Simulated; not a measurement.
# MnSb2O5, a composed functional: a self-consistent calculation at fixed positions

Program: an electronic-structure code (development build), plane waves with its own PAW datasets. The cell is a crystal's, with a point defect. It was generated, and needn't be a real material.

## Input

Lengths are in Å, energies in eV and positions fractional. Keys for the starting density, mixing and convergence are left out.

```yaml
crystal:
  lattice:
    - [5.386487, 0.09379, -0.152261]
    - [-2.612014, 4.626608, 0.110735]
    - [-0.13636, 0.035785, 4.770406]
  atoms:
    - { symbol: Mn, position: [0.036172, 0.963826, 0.972651] }
    - { symbol: Sb, position: [0.400632, 0.69647, 0.49424] }
    - { symbol: Sb, position: [0.62857, 0.322072, 0.511272] }
    - { symbol: O, position: [0.391282, 0.056383, 0.276909] }
    - { symbol: O, position: [0.033816, 0.397038, 0.272188] }
    - { symbol: O, position: [0.600083, 0.646259, 0.275954] }
    - { symbol: O, position: [0.018132, 0.716653, 0.747958] }
    - { symbol: O, position: [0.650614, 0.976362, 0.747099] }
kpoints:
  mp_grid: { grid: [4, 4, 4], shift: [0.0, 0.5, 0.5] }
magnetization:
  spin_polarized: false
scf:
  occupations: { method: gaussian, width: 0.0408 }
  lower_state_search: "off"
hamiltonian:
  pseudopotentials: { kind: paw }
  xc:
    exchange: { pbe: { weight: 1.0, kappa: 0.823, mu: 0.2344 } }
    correlation: pbesol
basis:
  ecutwfc: 420
```

## Result

- Free energy: -19762.7578 eV per cell, -2470.3447 eV per atom (its zero depends on the PAW datasets)
- Energy extrapolated to zero smearing: -19762.7534 eV per cell
- Valence electrons: 75
- k-points at the start of the run: 32
- Spin: not polarised

Electrons near each atom are the smooth valence density's integral over a sphere (radii in Å: Mn 1.40, Sb 1.40, O 0.95). The spheres may overlap, only waves up to 11 Å⁻¹ are summed, and the values aren't ionic charges.

| Atom | Electrons |
|---|---|
| Mn 1 | 14.61 |
| Sb 2 | 14.37 |
| Sb 3 | 13.68 |
| O 4 | 5.84 |
| O 5 | 5.52 |
| O 6 | 5.98 |
| O 7 | 5.62 |
| O 8 | 5.72 |

Long-wave Fourier components of the smooth valence density, as its integral over the cell times exp(-iG·r), in electrons:

| h k l | d, Å | Re | Im |
|---|---|---|---|
| 0 0 1 | 4.764 | -13.4 | -2.57 |
| 1 0 0 | 4.734 | -6.18 | 1.16 |
| 0 1 0 | 4.671 | 4.94 | 8.48 |
| 1 -1 0 | 4.591 | -1.22 | -4.51 |
| 1 0 -1 | 3.431 | 30.4 | -10.0 |
| 1 -1 -1 | 3.404 | 12.8 | -3.91 |
| 0 1 1 | 3.363 | 12.5 | 9.70 |
| 0 1 -1 | 3.308 | 23.2 | -5.51 |
| 1 0 1 | 3.289 | 20.3 | 2.72 |
| 1 -1 1 | 3.216 | 18.2 | -6.04 |
| 1 1 0 | 2.737 | 13.1 | -2.29 |
| 2 -1 0 | 2.689 | 11.0 | -6.05 |
| 1 -2 0 | 2.654 | 16.4 | -11.7 |
| 2 -1 -1 | 2.401 | -20.0 | -9.46 |

This state isn't known to be the ground state.
